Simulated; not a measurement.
# SrAg4In8, r2SCAN: a self-consistent calculation at fixed positions

Program: an electronic-structure code (development build), plane waves with its own PAW datasets. The cell is a known structure type with other elements put in, at an estimated volume. It was generated, and needn't be a real material.

## Input

Lengths are in Å, energies in eV and positions fractional. Keys for the starting density, mixing and convergence are left out.

```yaml
crystal:
  lattice:
    - [0.0, 0.0, 5.716311]
    - [4.868837, -4.868837, 2.858156]
    - [4.868837, 4.868837, -2.858156]
  atoms:
    - { symbol: Sr, position: [0.0, 0.0, 0.0] }
    - { symbol: Ag, position: [0.5, 0.0, 0.5] }
    - { symbol: Ag, position: [0.5, 0.5, 0.0] }
    - { symbol: Ag, position: [0.0, 0.0, 0.5] }
    - { symbol: Ag, position: [0.0, 0.5, 0.0] }
    - { symbol: In, position: [0.0, 0.34717, 0.34717] }
    - { symbol: In, position: [0.34717, 0.65283, 0.34717] }
    - { symbol: In, position: [0.0, 0.65283, 0.65283] }
    - { symbol: In, position: [0.65283, 0.34717, 0.65283] }
    - { symbol: In, position: [0.5, 0.78803, 0.78803] }
    - { symbol: In, position: [0.28803, 0.21197, 0.78803] }
    - { symbol: In, position: [0.5, 0.21197, 0.21197] }
    - { symbol: In, position: [0.71197, 0.78803, 0.21197] }
kpoints:
  mp_grid: { grid: [4, 3, 3], shift: [0.5, 0.5, 0.5] }
magnetization:
  spin_polarized: false
scf:
  occupations: { method: methfessel_paxton, width: 0.1089 }
  lower_state_search: "off"
hamiltonian:
  pseudopotentials: { kind: paw }
  xc: r2scan
basis:
  ecutwfc: 500
```

## Result

- Free energy: -78867.1143 eV per cell, -6066.7011 eV per atom (its zero depends on the PAW datasets)
- Energy extrapolated to zero smearing: -78867.1154 eV per cell
- Valence electrons: 190
- k-points at the start of the run: 12
- Spin: not polarised

Electrons near each atom are the smooth valence density's integral over a sphere (radii in Å: Sr 1.40, Ag 1.40, In 1.40). The spheres may overlap, only waves up to 11 Å⁻¹ are summed, and the values aren't ionic charges.

| Atom | Electrons |
|---|---|
| Sr 1 | 8.08 |
| Ag 2 | 18.21 |
| Ag 3 | 18.21 |
| Ag 4 | 18.20 |
| Ag 5 | 18.20 |
| In 6 | 11.50 |
| In 7 | 11.51 |
| In 8 | 11.50 |
| In 9 | 11.51 |
| In 10 | 11.59 |
| In 11 | 11.59 |
| In 12 | 11.59 |
| In 13 | 11.59 |

Long-wave Fourier components of the smooth valence density, as its integral over the cell times exp(-iG·r), in electrons:

| h k l | d, Å | Re | Im |
|---|---|---|---|
| 0 0 1 | 6.886 | -7.19 | 0.00 |
| 0 1 0 | 6.886 | -7.19 | 0.00 |
| 1 0 0 | 4.930 | -9.67 | 0.00 |
| 1 0 -1 | 4.930 | -9.67 | 0.00 |
| 1 1 -1 | 4.930 | -9.65 | 0.00 |
| 1 1 0 | 4.930 | -9.67 | 0.00 |
| 0 1 -1 | 4.869 | -41.4 | 0.00 |
| 0 1 1 | 4.869 | -41.4 | 0.00 |
| 1 1 -2 | 3.464 | 0.80 | 0.00 |
| 1 0 1 | 3.464 | 0.82 | 0.00 |
| 1 0 -2 | 3.464 | 0.80 | 0.00 |
| 1 1 1 | 3.464 | 0.80 | 0.00 |
| 1 2 -1 | 3.464 | 0.80 | 0.00 |
| 1 -1 0 | 3.464 | 0.82 | 0.00 |

This state isn't known to be the ground state.
